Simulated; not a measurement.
# Nb2Ge4, a composed functional: a self-consistent calculation at fixed positions

Program: an electronic-structure code (development build), plane waves with its own PAW datasets. The cell is a known structure type with other elements put in, at an estimated volume. It was generated, and needn't be a real material.

## Input

Lengths are in Å, energies in eV and positions fractional. Keys for the starting density, mixing and convergence are left out.

```yaml
crystal:
  lattice:
    - [0.0, 3.30809748, 0.0]
    - [4.56275856, -1.65404823, 0.0]
    - [-0.830989, 1.65404823, -6.61742179]
  atoms:
    - { symbol: Nb, position: [0.1574, 0.1183, 0.8035], spin: 1.0 }
    - { symbol: Nb, position: [0.8426, 0.8817, 0.1965], spin: -1.0 }
    - { symbol: Ge, position: [0.4059, 0.7034, 0.8916] }
    - { symbol: Ge, position: [0.5941, 0.2966, 0.1084] }
    - { symbol: Ge, position: [0.86, 0.248, 0.528] }
    - { symbol: Ge, position: [0.14, 0.752, 0.472] }
kpoints:
  mp_grid: { grid: [6, 4, 3], shift: [0, 0, 0] }
magnetization:
  spin_polarized: true
scf:
  occupations: { method: fermi_dirac, width: 0.0261 }
hamiltonian:
  pseudopotentials: { kind: paw }
  xc:
    exchange: pbe
    correlation: pbe
    exx: { coeff: 0.493, omega: 0.246 }
basis:
  ecutwfc: 420
```

## Result

- Free energy: -26298.6238 eV per cell, -4383.1040 eV per atom (its zero depends on the PAW datasets)
- Energy extrapolated to zero smearing: -26298.6224 eV per cell
- Valence electrons: 82
- k-points at the start of the run: 38
- Spin: collinear
- Total spin moment of the cell: about -0.4 μB

Electrons near each atom are the smooth valence density's integral over a sphere (radii in Å: Nb 1.40, Ge 1.40). The spheres may overlap, only waves up to 11 Å⁻¹ are summed, and the values aren't ionic charges. The spin moments are the program's own, from other spheres that don't overlap.

| Atom | Electrons | Spin moment, μB |
|---|---|---|
| Nb 1 | 11.68 | -0.08 |
| Nb 2 | 11.68 | -0.08 |
| Ge 3 | 13.20 | -0.05 |
| Ge 4 | 13.20 | -0.05 |
| Ge 5 | 13.23 | 0.00 |
| Ge 6 | 13.23 | 0.00 |

Long-wave Fourier components of the smooth valence density, as the integral over the cell of the density times exp(-iG·r), in electrons:

| h k l | d, Å | Re | Im |
|---|---|---|---|
| 0 0 1 | 6.617 | 2.10 | 0.00 |
| 0 1 0 | 4.527 | 7.68 | 0.00 |
| 0 1 -1 | 3.974 | -2.65 | 0.00 |
| 0 1 1 | 3.537 | 0.05 | 0.00 |
| 0 0 2 | 3.309 | 11.6 | 0.00 |
| 1 0 0 | 3.054 | 3.82 | 0.00 |
| 1 -1 1 | 3.054 | 3.82 | 0.00 |
| 1 0 1 | 2.997 | -7.34 | 0.00 |
| 1 -1 0 | 2.997 | -7.34 | 0.00 |
| 0 1 -2 | 2.846 | 10.6 | 0.00 |
| 1 0 -1 | 2.593 | -33.0 | 0.00 |
| 1 -1 2 | 2.593 | -33.0 | 0.00 |
| 0 1 2 | 2.526 | -24.7 | 0.00 |
| 1 0 2 | 2.491 | 22.2 | 0.00 |

This state isn't known to be the ground state.
